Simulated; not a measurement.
# Os2Mo6, a composed functional: a self-consistent calculation at fixed positions

Program: an electronic-structure code (development build), plane waves with its own PAW datasets. The cell matches entry 1538575 of the Crystallography Open Database, at 1.013 times its volume per atom.

## Input

Lengths are in Å, energies in eV and positions fractional. Keys for the starting density, mixing and convergence are left out.

```yaml
crystal:
  lattice:
    - [4.98964561, 0.0, 0.0]
    - [0.0, 4.98964561, 0.0]
    - [0.0, 0.0, 4.98964561]
  atoms:
    - { symbol: Os, position: [0.0, 0.0, 0.0] }
    - { symbol: Os, position: [0.5, 0.5, 0.5] }
    - { symbol: Mo, position: [0.25, 0.0, 0.5] }
    - { symbol: Mo, position: [0.5, 0.75, 0.0] }
    - { symbol: Mo, position: [0.75, 0.0, 0.5] }
    - { symbol: Mo, position: [0.5, 0.25, 0.0] }
    - { symbol: Mo, position: [0.0, 0.5, 0.75] }
    - { symbol: Mo, position: [0.0, 0.5, 0.25] }
kpoints:
  mp_grid: { grid: [4, 4, 4], shift: [0.0, 0.0, 0.0] }
magnetization:
  spin_polarized: false
scf:
  occupations: { method: fermi_dirac }
  lower_state_search: "off"
hamiltonian:
  pseudopotentials: { kind: paw }
  xc: { exchange: { rpw86: 0.68, slater: 0.32 }, correlation: pbe }
basis:
  ecutwfc: 420
```

## Result

- Free energy: -52241.2734 eV per cell, -6530.1592 eV per atom (its zero depends on the PAW datasets)
- Energy extrapolated to zero smearing: -52241.1191 eV per cell
- Valence electrons: 116
- k-points at the start of the run: 10
- Spin: not polarised

Electrons near each atom are the smooth valence density's integral over a sphere (radii in Å: Os 1.40, Mo 1.40). The spheres may overlap, only waves up to 11 Å⁻¹ are summed, and the values aren't ionic charges.

| Atom | Electrons |
|---|---|
| Os 1 | 15.00 |
| Os 2 | 15.00 |
| Mo 3 | 12.89 |
| Mo 4 | 12.89 |
| Mo 5 | 12.89 |
| Mo 6 | 12.89 |
| Mo 7 | 12.89 |
| Mo 8 | 12.89 |

Long-wave Fourier components of the smooth valence density, as its integral over the cell times exp(-iG·r), in electrons:

| h k l | d, Å | Re | Im |
|---|---|---|---|
| 0 1 1 | 3.528 | 3.05 | 0.00 |
| 0 1 -1 | 3.528 | 3.05 | 0.00 |
| 1 0 1 | 3.528 | 3.05 | 0.00 |
| 1 0 -1 | 3.528 | 3.05 | 0.00 |
| 1 1 0 | 3.528 | 3.05 | 0.00 |
| 1 -1 0 | 3.528 | 3.05 | 0.00 |
| 0 0 2 | 2.495 | 26.9 | 0.00 |
| 0 2 0 | 2.495 | 26.9 | 0.00 |
| 2 0 0 | 2.495 | 26.9 | 0.00 |
| 0 1 2 | 2.231 | 20.7 | 0.00 |
| 0 1 -2 | 2.231 | 20.7 | 0.00 |
| 0 2 1 | 2.231 | -20.7 | 0.00 |
| 0 2 -1 | 2.231 | -20.7 | 0.00 |
| 1 0 2 | 2.231 | -20.7 | 0.00 |

This state isn't known to be the ground state.
